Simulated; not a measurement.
# Li2Rh2F12Ni, LDA: a self-consistent calculation at fixed positions

Program: an electronic-structure code (development build), plane waves with its own PAW datasets. The cell is a crystal's, with a point defect. It was generated, and needn't be a real material.

## Input

Lengths are in Å, energies in eV and positions fractional. Keys for the starting density, mixing and convergence are left out.

```yaml
crystal:
  lattice:
    - [5.108767, 3.005902, -4.533674]
    - [-2.545294, 4.46931, -0.015263]
    - [2.640404, 1.528815, 4.645808]
  atoms:
    - { symbol: Li, position: [0.997027, 0.503795, 0.504592] }
    - { symbol: Li, position: [0.50553, 0.001211, 0.996726] }
    - { symbol: Rh, position: [0.996639, 0.999399, 0.000892] }
    - { symbol: Rh, position: [0.502253, 0.498687, 0.504563] }
    - { symbol: F, position: [0.235451, 0.116605, 0.989785] }
    - { symbol: F, position: [0.74009, 0.622683, 0.502296] }
    - { symbol: F, position: [0.444748, 0.670255, 0.19947] }
    - { symbol: F, position: [0.932625, 0.183698, 0.700479] }
    - { symbol: F, position: [0.072156, 0.693134, 0.828239] }
    - { symbol: F, position: [0.562442, 0.196126, 0.336532] }
    - { symbol: F, position: [0.268188, 0.375339, 0.496891] }
    - { symbol: F, position: [0.767814, 0.879245, 0.003262] }
    - { symbol: F, position: [0.05875, 0.817741, 0.301954] }
    - { symbol: F, position: [0.562884, 0.328459, 0.797098] }
    - { symbol: F, position: [0.436383, 0.798812, 0.683088] }
    - { symbol: F, position: [0.93721, 0.287909, 0.170715] }
    - { symbol: Ni, position: [0.689884, 0.415473, 0.10384] }
kpoints:
  mp_grid: { grid: [3, 4, 3], shift: [0.5, 0.0, 0.5] }
magnetization:
  spin_polarized: false
scf:
  occupations: { method: fermi_dirac, width: 0.0197 }
  lower_state_search: "off"
hamiltonian:
  pseudopotentials: { kind: paw }
  xc: lda
basis:
  ecutwfc: 420
```

## Result

- Free energy: -28253.7781 eV per cell, -1661.9869 eV per atom (its zero depends on the PAW datasets)
- Energy extrapolated to zero smearing: -28253.7590 eV per cell
- Valence electrons: 142
- k-points at the start of the run: 19
- Spin: not polarised

Electrons near each atom are the smooth valence density's integral over a sphere (radii in Å: Li 1.40, Rh 1.40, F 0.96, Ni 1.38). The spheres may overlap, only waves up to 11 Å⁻¹ are summed, and the values aren't ionic charges.

| Atom | Electrons |
|---|---|
| Li 1 | 3.11 |
| Li 2 | 3.09 |
| Rh 3 | 17.27 |
| Rh 4 | 17.31 |
| F 5 | 6.65 |
| F 6 | 6.68 |
| F 7 | 6.65 |
| F 8 | 6.64 |
| F 9 | 6.62 |
| F 10 | 6.70 |
| F 11 | 6.66 |
| F 12 | 6.72 |
| F 13 | 6.63 |
| F 14 | 6.73 |
| F 15 | 6.65 |
| F 16 | 6.74 |
| Ni 17 | 17.41 |

Long-wave Fourier components of the smooth valence density, as its integral over the cell times exp(-iG·r), in electrons:

| h k l | d, Å | Re | Im |
|---|---|---|---|
| 1 0 0 | 7.443 | -6.25 | 16.4 |
| 0 0 1 | 5.544 | 12.7 | -8.53 |
| 0 1 0 | 5.143 | -14.0 | -8.08 |
| 1 0 -1 | 4.607 | 14.8 | 8.40 |
| 1 0 1 | 4.300 | 31.8 | 13.5 |
| 1 1 0 | 4.257 | 39.1 | -8.76 |
| 1 -1 0 | 4.205 | 23.3 | -14.8 |
| 0 1 1 | 3.775 | 24.8 | 1.64 |
| 0 1 -1 | 3.766 | 32.6 | -12.0 |
| 2 0 0 | 3.721 | 27.1 | -9.47 |
| 1 1 -1 | 3.442 | 13.8 | -0.96 |
| 1 -1 -1 | 3.421 | 6.62 | -9.55 |
| 1 1 1 | 3.314 | 5.36 | -13.8 |
| 1 -1 1 | 3.284 | -9.85 | -9.25 |

This state isn't known to be the ground state.
